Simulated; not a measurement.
# Zn2O2HoP2, PBE: a self-consistent calculation at fixed positions

Program: an electronic-structure code (development build), plane waves with its own PAW datasets. The cell is a slab in vacuum. It was generated, and needn't be a real material.

## Input

Lengths are in Å, energies in eV and positions fractional. Keys for the starting density, mixing and convergence are left out.

```yaml
crystal:
  lattice:
    - [5.180702, 0.0, 0.0]
    - [2.634477, -4.496519, 0.0]
    - [0.0, 0.0, 23.3669541]
  atoms:
    - { symbol: Zn, position: [0.660395, 0.664323, 0.36376157] }
    - { symbol: Zn, position: [0.337451, 0.329054, 0.55860383] }
    - { symbol: O, position: [0.698507, 0.650829, 0.60734088] }
    - { symbol: O, position: [0.357451, 0.315131, 0.63623843] }
    - { symbol: Ho, position: [0.024858, 0.97228, 0.46193809] }
    - { symbol: P, position: [0.692298, 0.648725, 0.54008468] }
    - { symbol: P, position: [0.348541, 0.321118, 0.37741717] }
kpoints:
  mp_grid: { grid: [4, 4, 1], shift: [0.5, 0.0, 0.0] }
magnetization:
  spin_polarized: false
scf:
  occupations: { method: fermi_dirac, width: 0.0127 }
  lower_state_search: "off"
hamiltonian:
  pseudopotentials: { kind: paw }
  xc: pbe
efield:
  axis: 3
  dipole_correction: true
basis:
  ecutwfc: 420
```

## Result

- Free energy: -20593.6861 eV per cell, -2941.9552 eV per atom (its zero depends on the PAW datasets)
- Energy extrapolated to zero smearing: -20593.6642 eV per cell
- Valence electrons: 67
- k-points at the start of the run: 8
- Spin: not polarised

Electrons near each atom are the smooth valence density's integral over a sphere (radii in Å: Zn 1.40, O 0.95, Ho 1.40, P 1.39). The spheres may overlap, only waves up to 11 Å⁻¹ are summed, and the values aren't ionic charges.

| Atom | Electrons |
|---|---|
| Zn 1 | 10.74 |
| Zn 2 | 11.30 |
| O 3 | 5.59 |
| O 4 | 5.32 |
| Ho 5 | 18.75 |
| P 6 | 5.21 |
| P 7 | 3.97 |

Long-wave Fourier components of the smooth valence density, as its integral over the cell times exp(-iG·r), in electrons:

| h k l | d, Å | Re | Im |
|---|---|---|---|
| 0 0 1 | 23.367 | -55.8 | -3.48 |
| 0 0 2 | 11.684 | 29.3 | 3.79 |
| 0 0 3 | 7.789 | -2.67 | -0.84 |
| 0 0 4 | 5.842 | -11.0 | -2.27 |
| 0 0 5 | 4.673 | 9.48 | 2.00 |
| 1 1 0 | 4.508 | -1.67 | 0.81 |
| 0 1 0 | 4.497 | -1.90 | 1.56 |
| 1 0 0 | 4.470 | -2.06 | -1.66 |
| 1 1 1 | 4.426 | -9.64 | -7.22 |
| 1 1 -1 | 4.426 | 6.13 | 3.56 |
| 0 1 1 | 4.415 | 6.98 | -5.31 |
| 0 1 -1 | 4.415 | -10.1 | 4.04 |
| 1 0 1 | 4.390 | 4.47 | -1.32 |
| 1 0 -1 | 4.390 | -7.87 | 7.09 |

This state isn't known to be the ground state.
